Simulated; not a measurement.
# MgRh6Ge4, r2SCAN: a self-consistent calculation at fixed positions

Program: an electronic-structure code (development build), plane waves with its own PAW datasets. The cell is a known structure type with other elements put in, then strained and with its atoms displaced. It was generated, and needn't be a real material.

## Input

Lengths are in Å, energies in eV and positions fractional. Keys for the starting density, mixing and convergence are left out.

```yaml
crystal:
  lattice:
    - [3.57444, 6.201709, 0.012797]
    - [-3.476388, 6.145099, -0.03461]
    - [0.02355, -0.006256, 3.5166]
  atoms:
    - { symbol: Mg, position: [0.000602, 0.987387, 0.985217] }
    - { symbol: Rh, position: [0.532551, 0.925682, 0.002496] }
    - { symbol: Rh, position: [0.915316, 0.554282, 0.968289] }
    - { symbol: Rh, position: [0.543048, 0.531255, 0.972233] }
    - { symbol: Rh, position: [0.21361, 0.594141, 0.512819] }
    - { symbol: Rh, position: [0.60415, 0.201984, 0.504073] }
    - { symbol: Rh, position: [0.185704, 0.202247, 0.513364] }
    - { symbol: Ge, position: [0.322158, 0.333157, 0.041719] }
    - { symbol: Ge, position: [0.822986, 0.374637, 0.519113] }
    - { symbol: Ge, position: [0.367956, 0.822964, 0.526943] }
    - { symbol: Ge, position: [0.821421, 0.805035, 0.496884] }
kpoints:
  mp_grid: { grid: [3, 3, 5], shift: [0.5, 0.5, 0.5] }
magnetization:
  spin_polarized: false
scf:
  occupations: { method: fermi_dirac }
  lower_state_search: "off"
hamiltonian:
  pseudopotentials: { kind: paw }
  xc: r2scan
basis:
  ecutwfc: 500
```

## Result

- Free energy: -57634.1526 eV per cell, -5239.4684 eV per atom (its zero depends on the PAW datasets)
- Energy extrapolated to zero smearing: -57634.0684 eV per cell
- Valence electrons: 168
- k-points at the start of the run: 23
- Spin: not polarised

Electrons near each atom are the smooth valence density's integral over a sphere (radii in Å: Mg 1.40, Rh 1.40, Ge 1.40). The spheres may overlap, only waves up to 11 Å⁻¹ are summed, and the values aren't ionic charges.

| Atom | Electrons |
|---|---|
| Mg 1 | 8.88 |
| Rh 2 | 16.70 |
| Rh 3 | 16.83 |
| Rh 4 | 16.67 |
| Rh 5 | 16.74 |
| Rh 6 | 16.61 |
| Rh 7 | 16.77 |
| Ge 8 | 13.96 |
| Ge 9 | 13.82 |
| Ge 10 | 13.73 |
| Ge 11 | 13.72 |

Long-wave Fourier components of the smooth valence density, as its integral over the cell times exp(-iG·r), in electrons:

| h k l | d, Å | Re | Im |
|---|---|---|---|
| 1 1 0 | 6.173 | -15.2 | 1.36 |
| 1 0 0 | 6.165 | -13.1 | -2.62 |
| 0 1 0 | 6.080 | -15.5 | -1.60 |
| 2 1 0 | 3.579 | -6.53 | -0.78 |
| 1 2 0 | 3.530 | -5.20 | -2.33 |
| 1 -1 0 | 3.525 | -3.49 | -1.51 |
| 0 0 1 | 3.516 | -14.0 | 7.44 |
| 2 2 0 | 3.086 | -0.44 | -4.38 |
| 2 0 0 | 3.082 | -1.73 | 9.02 |
| 1 0 1 | 3.067 | -11.1 | 7.25 |
| 0 1 -1 | 3.062 | -3.66 | 9.46 |
| 1 1 -1 | 3.060 | -14.5 | -6.16 |
| 1 1 1 | 3.050 | -3.29 | -0.85 |
| 1 0 -1 | 3.041 | -7.05 | 3.87 |

This state isn't known to be the ground state.
